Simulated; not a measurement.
# EuCu4Sb3, PBE +U: a self-consistent calculation at fixed positions

Program: an electronic-structure code (development build), plane waves with its own PAW datasets. The cell is a known structure type with other elements put in, then strained and with its atoms displaced. It was generated, and needn't be a real material.

## Input

Lengths are in Å, energies in eV and positions fractional. Keys for the starting density, mixing and convergence are left out.

```yaml
crystal:
  lattice:
    - [4.330946, -0.024576, -0.003771]
    - [-0.024576, 4.381239, -0.08485]
    - [-0.006914, -0.15556, 7.822687]
  atoms:
    - { symbol: Eu, position: [0.028267, 0.009141, 0.49326], spin: 7.0 }
    - { symbol: Cu, position: [0.488088, 0.000123, 0.173065], spin: 1.0 }
    - { symbol: Cu, position: [0.021387, 0.498032, 0.17957], spin: 1.0 }
    - { symbol: Cu, position: [0.506879, 0.989541, 0.836375], spin: 1.0 }
    - { symbol: Cu, position: [0.008253, 0.488478, 0.831396], spin: 1.0 }
    - { symbol: Sb, position: [0.02444, 0.014772, 0.997295] }
    - { symbol: Sb, position: [0.48792, 0.516826, 0.325394] }
    - { symbol: Sb, position: [0.50245, 0.504031, 0.665135] }
kpoints:
  mp_grid: { grid: [4, 4, 3], shift: [0.0, 0.5, 0.5] }
magnetization:
  spin_polarized: true
scf:
  occupations: { method: gaussian, width: 0.18 }
hamiltonian:
  pseudopotentials: { kind: paw }
  xc: pbe
  hubbard:
    sites:
      - { species: Cu, l: d, u_eff: 3.93 }
      - { species: Eu, l: f, u_eff: 3.87 }
    projectors: all-electron-ortho-atomic
basis:
  ecutwfc: 420
```

## Result

- Free energy: -54719.3694 eV per cell, -6839.9212 eV per atom (its zero depends on the PAW datasets)
- Energy extrapolated to zero smearing: -54719.3499 eV per cell
- Valence electrons: 138
- k-points at the start of the run: 24
- Spin: collinear
- Total spin moment of the cell: about 7.0 μB

Electrons near each atom are the smooth valence density's integral over a sphere (radii in Å: Eu 1.40, Cu 1.40, Sb 1.40). The spheres may overlap, only waves up to 11 Å⁻¹ are summed, and the values aren't ionic charges. The spin moments are the program's own, from other spheres that don't overlap.

| Atom | Electrons | Spin moment, μB |
|---|---|---|
| Eu 1 | 14.90 | 6.88 |
| Cu 2 | 18.84 | -0.01 |
| Cu 3 | 18.86 | -0.01 |
| Cu 4 | 18.80 | -0.01 |
| Cu 5 | 18.77 | -0.01 |
| Sb 6 | 13.48 | -0.01 |
| Sb 7 | 13.50 | -0.01 |
| Sb 8 | 13.41 | -0.02 |

Long-wave Fourier components of the smooth valence density, as its integral over the cell times exp(-iG·r), in electrons:

| h k l | d, Å | Re | Im |
|---|---|---|---|
| 0 0 1 | 7.818 | 19.7 | -1.91 |
| 0 1 0 | 4.378 | 1.26 | -0.62 |
| 1 0 0 | 4.331 | 0.85 | -8.26 |
| 0 0 2 | 3.909 | -24.2 | 2.97 |
| 0 1 -1 | 3.886 | 9.45 | -1.05 |
| 1 0 -1 | 3.792 | 11.8 | -0.79 |
| 1 0 1 | 3.785 | 4.24 | -0.78 |
| 0 1 1 | 3.758 | 10.6 | -1.07 |
| 1 -1 0 | 3.097 | -21.7 | 4.48 |
| 1 1 0 | 3.062 | -22.4 | -5.12 |
| 0 1 -2 | 2.975 | 30.1 | -3.26 |
| 1 -1 1 | 2.905 | -36.8 | 2.43 |
| 1 0 -2 | 2.905 | 26.8 | -2.72 |
| 1 0 2 | 2.899 | 23.8 | 1.25 |

This state isn't known to be the ground state.
